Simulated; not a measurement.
# Ag4Cd2S4, PBEsol with spin-orbit coupling: a self-consistent calculation at fixed positions

Program: an electronic-structure code (development build), plane waves with its own PAW datasets. The cell is a known structure type with other elements put in, then strained and with its atoms displaced. It was generated, and needn't be a real material.

## Input

Lengths are in Å, energies in eV and positions fractional. Keys for the starting density, mixing and convergence are left out.

```yaml
crystal:
  lattice:
    - [4.021122, -0.079634, -0.069404]
    - [-0.157813, 8.130646, -0.12269]
    - [-2.03663, -0.058205, 6.325365]
  atoms:
    - { symbol: Ag, position: [0.637792, 0.149593, 0.41784] }
    - { symbol: Ag, position: [0.355526, 0.656413, 0.087169] }
    - { symbol: Ag, position: [0.365787, 0.849603, 0.600281] }
    - { symbol: Ag, position: [0.623849, 0.349115, 0.910468] }
    - { symbol: Cd, position: [0.010999, 0.996553, 0.005664] }
    - { symbol: Cd, position: [0.997219, 0.501511, 0.502222] }
    - { symbol: S, position: [0.201229, 0.364332, 0.241831] }
    - { symbol: S, position: [0.797976, 0.870928, 0.272943] }
    - { symbol: S, position: [0.791921, 0.627469, 0.772131] }
    - { symbol: S, position: [0.196134, 0.127644, 0.738646] }
kpoints:
  mp_grid: { grid: [5, 3, 3], shift: [0.0, 0.0, 0.5] }
magnetization:
  noncollinear: true
  spin_orbit: true
scf:
  occupations: { method: fermi_dirac }
hamiltonian:
  pseudopotentials: { kind: paw_fr }
  xc: pbesol
basis:
  ecutwfc: 420
```

## Result

- Free energy: -50012.8000 eV per cell, -5001.2800 eV per atom (its zero depends on the PAW datasets)
- Energy extrapolated to zero smearing: -50012.7987 eV per cell
- Valence electrons: 140
- k-points at the start of the run: 23
- Spin: spinor wavefunctions, with every site's spin moment under 0.01 μB

Electrons near each atom are the smooth valence density's integral over a sphere (radii in Å: Ag 1.40, Cd 1.40, S 1.32). The spheres may overlap, only waves up to 11 Å⁻¹ are summed, and the values aren't ionic charges.

| Atom | Electrons |
|---|---|
| Ag 1 | 17.99 |
| Ag 2 | 18.02 |
| Ag 3 | 17.98 |
| Ag 4 | 18.02 |
| Cd 5 | 18.75 |
| Cd 6 | 18.73 |
| S 7 | 5.26 |
| S 8 | 5.30 |
| S 9 | 5.29 |
| S 10 | 5.34 |

Long-wave Fourier components of the smooth valence density, as its integral over the cell times exp(-iG·r), in electrons:

| h k l | d, Å | Re | Im |
|---|---|---|---|
| 0 1 0 | 8.123 | 0.83 | 0.82 |
| 0 0 1 | 6.287 | 0.24 | 1.46 |
| 0 1 -1 | 5.049 | 1.34 | 1.81 |
| 0 1 1 | 4.898 | 0.81 | 0.97 |
| 0 2 0 | 4.061 | 10.7 | 0.69 |
| 1 0 -1 | 3.853 | -0.82 | -1.02 |
| 1 0 0 | 3.803 | -3.53 | -1.75 |
| 1 -1 -1 | 3.520 | 25.5 | -1.01 |
| 1 -1 0 | 3.508 | -25.1 | -1.81 |
| 0 2 -1 | 3.462 | 13.9 | 1.43 |
| 1 1 -1 | 3.443 | 25.7 | -0.43 |
| 1 1 0 | 3.384 | 24.7 | 0.11 |
| 0 2 1 | 3.364 | -16.2 | 1.42 |
| 0 0 2 | 3.143 | 38.9 | -1.53 |

This state isn't known to be the ground state.
